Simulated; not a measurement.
# Y2Na2S3, r2SCAN: a self-consistent calculation at fixed positions

Program: an electronic-structure code (development build), plane waves with its own PAW datasets. The cell is a crystal's, with a point defect. It was generated, and needn't be a real material.

## Input

Lengths are in Å, energies in eV and positions fractional. Keys for the starting density, mixing and convergence are left out.

```yaml
crystal:
  lattice:
    - [5.754695, 3.445316, 0.093034]
    - [-1.938614, 3.480619, -0.001744]
    - [1.997472, 1.190821, 6.571556]
  atoms:
    - { symbol: "Y", position: [0.017084, 0.528259, 0.527241] }
    - { symbol: "Y", position: [0.462944, 0.007991, 0.521349] }
    - { symbol: Na, position: [0.007604, 0.998013, 0.967737] }
    - { symbol: Na, position: [0.539345, 0.526526, 0.974112] }
    - { symbol: S, position: [0.236011, 0.429197, 0.76517] }
    - { symbol: S, position: [0.730111, 0.97478, 0.744421] }
    - { symbol: S, position: [0.2466, 0.985252, 0.242107] }
kpoints:
  mp_grid: { grid: [3, 5, 3], shift: [0.5, 0.0, 0.5] }
magnetization:
  spin_polarized: false
scf:
  occupations: { method: fermi_dirac }
  lower_state_search: "off"
hamiltonian:
  pseudopotentials: { kind: paw }
  xc: r2scan
total_charge: 1
basis:
  ecutwfc: 500
```

## Result

- Free energy: -13431.8810 eV per cell, -1918.8401 eV per atom (its zero depends on the PAW datasets)
- Energy extrapolated to zero smearing: -13431.8296 eV per cell
- Valence electrons: 57
- k-points at the start of the run: 23
- Spin: not polarised

Electrons near each atom are the smooth valence density's integral over a sphere (radii in Å: Y 1.40, Na 1.40, S 1.32). The spheres may overlap, only waves up to 11 Å⁻¹ are summed, and the values aren't ionic charges.

| Atom | Electrons |
|---|---|
| Y 1 | 8.75 |
| Y 2 | 8.76 |
| Na 3 | 8.35 |
| Na 4 | 8.34 |
| S 5 | 5.49 |
| S 6 | 5.41 |
| S 7 | 5.29 |

Long-wave Fourier components of the smooth valence density, as its integral over the cell times exp(-iG·r), in electrons:

| h k l | d, Å | Re | Im |
|---|---|---|---|
| 0 0 1 | 6.539 | -0.97 | 10.9 |
| 1 0 0 | 6.289 | 0.34 | -6.53 |
| 1 0 1 | 5.606 | -4.75 | 3.86 |
| 0 1 0 | 3.982 | 4.42 | 1.45 |
| 1 0 -1 | 3.907 | 3.85 | 2.65 |
| 1 0 2 | 3.427 | -0.43 | 2.83 |
| 1 1 0 | 3.411 | -0.34 | 0.25 |
| 0 1 -1 | 3.403 | -1.20 | 3.22 |
| 0 1 1 | 3.399 | 0.55 | -2.46 |
| 1 -1 0 | 3.320 | 3.61 | -0.04 |
| 2 0 1 | 3.318 | 3.63 | -4.25 |
| 1 1 1 | 3.286 | 15.4 | -5.73 |
| 0 0 2 | 3.269 | 14.5 | 1.47 |
| 1 -1 1 | 3.208 | 15.9 | 3.24 |

This state isn't known to be the ground state.
